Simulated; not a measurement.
# Ba2OsBr6, a composed functional: a self-consistent calculation at fixed positions

Program: an electronic-structure code (development build), plane waves with its own PAW datasets. The cell is a known structure type with other elements put in, at an estimated volume. It was generated, and needn't be a real material.

## Input

Lengths are in Å, energies in eV and positions fractional. Keys for the starting density, mixing and convergence are left out.

```yaml
crystal:
  lattice:
    - [0.0, 5.204414, 5.204414]
    - [5.204414, 0.0, 5.204414]
    - [5.204414, 5.204414, 0.0]
  atoms:
    - { symbol: Ba, position: [0.25, 0.25, 0.25] }
    - { symbol: Ba, position: [0.75, 0.75, 0.75] }
    - { symbol: Os, position: [0.0, 0.0, 0.0] }
    - { symbol: Br, position: [0.756, 0.244, 0.244] }
    - { symbol: Br, position: [0.244, 0.756, 0.244] }
    - { symbol: Br, position: [0.244, 0.756, 0.756] }
    - { symbol: Br, position: [0.756, 0.244, 0.756] }
    - { symbol: Br, position: [0.244, 0.244, 0.756] }
    - { symbol: Br, position: [0.756, 0.756, 0.244] }
kpoints:
  mp_grid: { grid: [3, 3, 3], shift: [0.0, 0.0, 0.0] }
magnetization:
  spin_polarized: false
scf:
  occupations: { method: gaussian, width: 0.0472 }
  lower_state_search: "off"
hamiltonian:
  pseudopotentials: { kind: paw }
  xc: { exchange: r2scan, correlation: pbe }
basis:
  ecutwfc: 500
```

## Result

- Free energy: -40092.5066 eV per cell, -4454.7230 eV per atom (its zero depends on the PAW datasets)
- Energy extrapolated to zero smearing: -40092.5066 eV per cell
- Valence electrons: 78
- k-points at the start of the run: 4
- Spin: not polarised

Electrons near each atom are the smooth valence density's integral over a sphere (radii in Å: Ba 1.40, Os 1.40, Br 1.40). The spheres may overlap, only waves up to 11 Å⁻¹ are summed, and the values aren't ionic charges.

| Atom | Electrons |
|---|---|
| Ba 1 | 7.24 |
| Ba 2 | 7.24 |
| Os 3 | 14.83 |
| Br 4 | 6.19 |
| Br 5 | 6.19 |
| Br 6 | 6.19 |
| Br 7 | 6.19 |
| Br 8 | 6.19 |
| Br 9 | 6.19 |

Long-wave Fourier components of the smooth valence density, as its integral over the cell times exp(-iG·r), in electrons:

| h k l | d, Å | Re | Im |
|---|---|---|---|
| 0 1 0 | 6.010 | 15.0 | 0.00 |
| 1 0 0 | 6.010 | 15.0 | 0.00 |
| 1 1 1 | 6.010 | 15.0 | 0.00 |
| 0 0 1 | 6.010 | 15.0 | 0.00 |
| 0 1 1 | 5.204 | 10.9 | 0.00 |
| 1 0 1 | 5.204 | 10.9 | 0.00 |
| 1 1 0 | 5.204 | 10.9 | 0.00 |
| 1 -1 0 | 3.680 | 12.1 | 0.00 |
| 0 1 -1 | 3.680 | 12.1 | 0.00 |
| 1 0 -1 | 3.680 | 12.1 | 0.00 |
| 1 2 1 | 3.680 | 12.1 | 0.00 |
| 2 1 1 | 3.680 | 12.1 | 0.00 |
| 1 1 2 | 3.680 | 12.1 | 0.00 |
| 0 2 1 | 3.138 | 9.33 | 0.00 |

This state isn't known to be the ground state.
